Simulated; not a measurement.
# Nb2O6Li2, BLYP: a self-consistent calculation at fixed positions

Program: an electronic-structure code (development build), plane waves with its own PAW datasets. The cell matches entry 2311704 of the Crystallography Open Database, at 1.034 times its volume per atom.

## Input

Lengths are in Å, energies in eV and positions fractional. Keys for the starting density, mixing and convergence are left out.

```yaml
crystal:
  lattice:
    - [2.601504, 4.505931, 0.0]
    - [-2.601504, 4.505931, 0.0]
    - [0.0, -3.003954, 4.670848]
  atoms:
    - { symbol: Nb, position: [0.9677, 0.9677, 0.9031] }
    - { symbol: Nb, position: [0.4677, 0.4677, 0.4031] }
    - { symbol: O, position: [0.8566, 0.6087, 0.7129] }
    - { symbol: O, position: [0.2476, 0.8566, 0.7129] }
    - { symbol: O, position: [0.6087, 0.2476, 0.7129] }
    - { symbol: O, position: [0.7476, 0.1087, 0.2129] }
    - { symbol: O, position: [0.1087, 0.3566, 0.2129] }
    - { symbol: O, position: [0.3566, 0.7476, 0.2129] }
    - { symbol: Li, position: [0.688, 0.688, 0.064] }
    - { symbol: Li, position: [0.188, 0.188, 0.564] }
kpoints:
  mp_grid: { grid: [4, 4, 4], shift: [0.0, 0.0, 0.0] }
magnetization:
  spin_polarized: false
scf:
  occupations: { method: fermi_dirac }
  lower_state_search: "off"
hamiltonian:
  pseudopotentials: { kind: paw }
  xc: blyp
basis:
  ecutwfc: 420
```

## Result

- Free energy: -12968.7555 eV per cell, -1296.8755 eV per atom (its zero depends on the PAW datasets)
- Energy extrapolated to zero smearing: -12968.7555 eV per cell
- Valence electrons: 68
- k-points at the start of the run: 13
- Spin: not polarised

Electrons near each atom are the smooth valence density's integral over a sphere (radii in Å: Nb 1.40, O 0.95, Li 1.40). The spheres may overlap, only waves up to 11 Å⁻¹ are summed, and the values aren't ionic charges.

| Atom | Electrons |
|---|---|
| Nb 1 | 11.97 |
| Nb 2 | 11.97 |
| O 3 | 5.77 |
| O 4 | 5.77 |
| O 5 | 5.77 |
| O 6 | 5.77 |
| O 7 | 5.77 |
| O 8 | 5.77 |
| Li 9 | 3.13 |
| Li 10 | 3.13 |

Long-wave Fourier components of the smooth valence density, as its integral over the cell times exp(-iG·r), in electrons:

| h k l | d, Å | Re | Im |
|---|---|---|---|
| 0 1 -1 | 3.790 | 16.4 | -3.12 |
| 1 0 -1 | 3.790 | 16.4 | -3.12 |
| 1 1 0 | 3.790 | 16.4 | 3.12 |
| 0 1 1 | 2.766 | 5.09 | 10.4 |
| 1 0 1 | 2.766 | 5.09 | 10.4 |
| 1 1 -2 | 2.766 | 5.09 | -10.4 |
| 1 2 -1 | 2.602 | 3.19 | 0.00 |
| 1 -1 0 | 2.602 | 3.19 | 0.00 |
| 2 1 -1 | 2.602 | 3.19 | 0.00 |
| 0 0 2 | 2.335 | -14.2 | -3.12 |
| 1 2 0 | 2.273 | 16.7 | 3.92 |
| 1 -1 1 | 2.273 | 16.7 | 3.92 |
| 1 -1 -1 | 2.273 | -16.7 | 3.92 |
| 2 1 0 | 2.273 | -16.7 | -3.92 |

This state isn't known to be the ground state.
